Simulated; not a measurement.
# La2Co2AlC, r2SCAN0: a self-consistent calculation at fixed positions

Program: an electronic-structure code (development build), plane waves with its own PAW datasets. The cell is a known structure type with other elements put in, then strained and with its atoms displaced. It was generated, and needn't be a real material.

## Input

Lengths are in Å, energies in eV and positions fractional. Keys for the starting density, mixing and convergence are left out.

```yaml
crystal:
  lattice:
    - [-2.071612, 2.99586, 4.236381]
    - [4.193371, -0.010397, 0.030709]
    - [2.056174, 3.146426, -4.348298]
  atoms:
    - { symbol: La, position: [0.192518, 0.691972, 0.810414] }
    - { symbol: La, position: [0.814667, 0.306039, 0.195926] }
    - { symbol: Co, position: [0.29419, 0.994288, 0.29296] }
    - { symbol: Co, position: [0.707783, 0.992822, 0.70969] }
    - { symbol: Al, position: [0.497582, 0.5007, 0.503837] }
    - { symbol: C, position: [0.999091, 0.994611, 0.002094] }
kpoints:
  mp_grid: { grid: [2, 3, 2], shift: [0, 0, 0] }
magnetization:
  spin_polarized: false
scf:
  occupations: { method: cold, width: 0.0358 }
hamiltonian:
  pseudopotentials: { kind: paw }
  xc: r2scan0
basis:
  ecutwfc: 500
```

## Result

The hybrid ran on the mesh above. Its free energy and density were then corrected to a 4×5×4 mesh, by adding the change that an r2SCAN run showed between the two meshes.

- Free energy: -23578.2478 eV per cell, -3929.7080 eV per atom (its zero depends on the PAW datasets)
- Valence electrons: 63
- k-points at the start of the run: 8
- Spin: not polarised

Electrons near each atom are the smooth valence density's integral over a sphere (radii in Å: La 1.40, Co 1.39, Al 1.40, C 1.06). The spheres may overlap, only waves up to 11 Å⁻¹ are summed, and the values aren't ionic charges.

| Atom | Electrons |
|---|---|
| La 1 | 8.22 |
| La 2 | 8.23 |
| Co 3 | 17.31 |
| Co 4 | 17.31 |
| Al 5 | 2.31 |
| C 6 | 3.95 |

Long-wave Fourier components of the smooth valence density, as its integral over the cell times exp(-iG·r), in electrons:

| h k l | d, Å | Re | Im |
|---|---|---|---|
| 0 0 1 | 5.088 | -1.12 | -0.04 |
| 1 0 0 | 4.914 | -1.13 | -0.08 |
| 1 0 -1 | 4.305 | 24.6 | 0.21 |
| 0 1 0 | 3.792 | 26.0 | 1.22 |
| 1 -1 -1 | 3.748 | 25.7 | -1.15 |
| 1 -1 0 | 3.470 | -13.6 | 0.57 |
| 0 1 1 | 3.455 | -13.5 | -0.07 |
| 1 0 1 | 3.070 | -10.9 | -0.05 |
| 0 1 -1 | 2.746 | 1.43 | -0.06 |
| 1 -1 -2 | 2.706 | 1.13 | 0.25 |
| 1 1 0 | 2.683 | 0.63 | -0.21 |
| 2 -1 -1 | 2.659 | 0.39 | 0.14 |
| 1 0 -2 | 2.638 | -9.61 | -0.11 |
| 2 0 -1 | 2.564 | -9.90 | 0.20 |

This state isn't known to be the ground state.
